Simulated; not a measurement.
# Sr4Pd4In2, r2SCAN: a self-consistent calculation at fixed positions

Program: an electronic-structure code (development build), plane waves with its own PAW datasets. The cell matches entry 7222639 of the Crystallography Open Database, at 0.961 times its volume per atom.

## Input

Lengths are in Å, energies in eV and positions fractional. Keys for the starting density, mixing and convergence are left out.

```yaml
crystal:
  lattice:
    - [5.17448255, 2.97778222, 0.0]
    - [5.17448255, -2.97778222, 0.0]
    - [1.93850415, 0.0, -7.96414393]
  atoms:
    - { symbol: Sr, position: [0.49104, 0.21184, 0.64786] }
    - { symbol: Sr, position: [0.78816, 0.50896, 0.85214] }
    - { symbol: Sr, position: [0.50896, 0.78816, 0.35214] }
    - { symbol: Sr, position: [0.21184, 0.49104, 0.14786] }
    - { symbol: Pd, position: [0.2688, 0.99746, 0.99699] }
    - { symbol: Pd, position: [0.00254, 0.7312, 0.50301] }
    - { symbol: Pd, position: [0.7312, 0.00254, 0.00301] }
    - { symbol: Pd, position: [0.99746, 0.2688, 0.49699] }
    - { symbol: In, position: [0.1345, 0.8655, 0.75] }
    - { symbol: In, position: [0.8655, 0.1345, 0.25] }
kpoints:
  mp_grid: { grid: [4, 4, 3], shift: [0.0, 0.0, 0.5] }
magnetization:
  spin_polarized: false
scf:
  occupations: { method: gaussian, width: 0.1549 }
  lower_state_search: "off"
hamiltonian:
  pseudopotentials: { kind: paw }
  xc: r2scan
basis:
  ecutwfc: 500
```

## Result

- Free energy: -53394.0811 eV per cell, -5339.4081 eV per atom (its zero depends on the PAW datasets)
- Energy extrapolated to zero smearing: -53394.0565 eV per cell
- Valence electrons: 138
- k-points at the start of the run: 17
- Spin: not polarised

Electrons near each atom are the smooth valence density's integral over a sphere (radii in Å: Sr 1.40, Pd 1.40, In 1.40). The spheres may overlap, only waves up to 11 Å⁻¹ are summed, and the values aren't ionic charges.

| Atom | Electrons |
|---|---|
| Sr 1 | 8.07 |
| Sr 2 | 8.07 |
| Sr 3 | 8.07 |
| Sr 4 | 8.07 |
| Pd 5 | 17.35 |
| Pd 6 | 17.35 |
| Pd 7 | 17.35 |
| Pd 8 | 17.35 |
| In 9 | 11.63 |
| In 10 | 11.63 |

Long-wave Fourier components of the smooth valence density, as its integral over the cell times exp(-iG·r), in electrons:

| h k l | d, Å | Re | Im |
|---|---|---|---|
| 0 1 0 | 5.124 | 30.3 | 0.00 |
| 1 0 0 | 5.124 | 30.3 | 0.00 |
| 1 1 0 | 5.028 | 6.25 | 0.00 |
| 0 1 1 | 4.567 | 17.6 | 0.00 |
| 1 0 1 | 4.567 | -17.6 | 0.00 |
| 0 1 -1 | 4.091 | 28.3 | 0.00 |
| 1 0 -1 | 4.091 | -28.3 | 0.00 |
| 0 0 2 | 3.982 | 30.3 | 0.00 |
| 1 1 2 | 3.558 | 1.36 | 0.00 |
| 0 1 2 | 3.346 | 4.21 | 0.00 |
| 1 0 2 | 3.346 | 4.21 | 0.00 |
| 1 -1 0 | 2.978 | -11.5 | 0.00 |
| 0 1 -2 | 2.975 | 20.7 | 0.00 |
| 1 0 -2 | 2.975 | 20.7 | 0.00 |

This state isn't known to be the ground state.
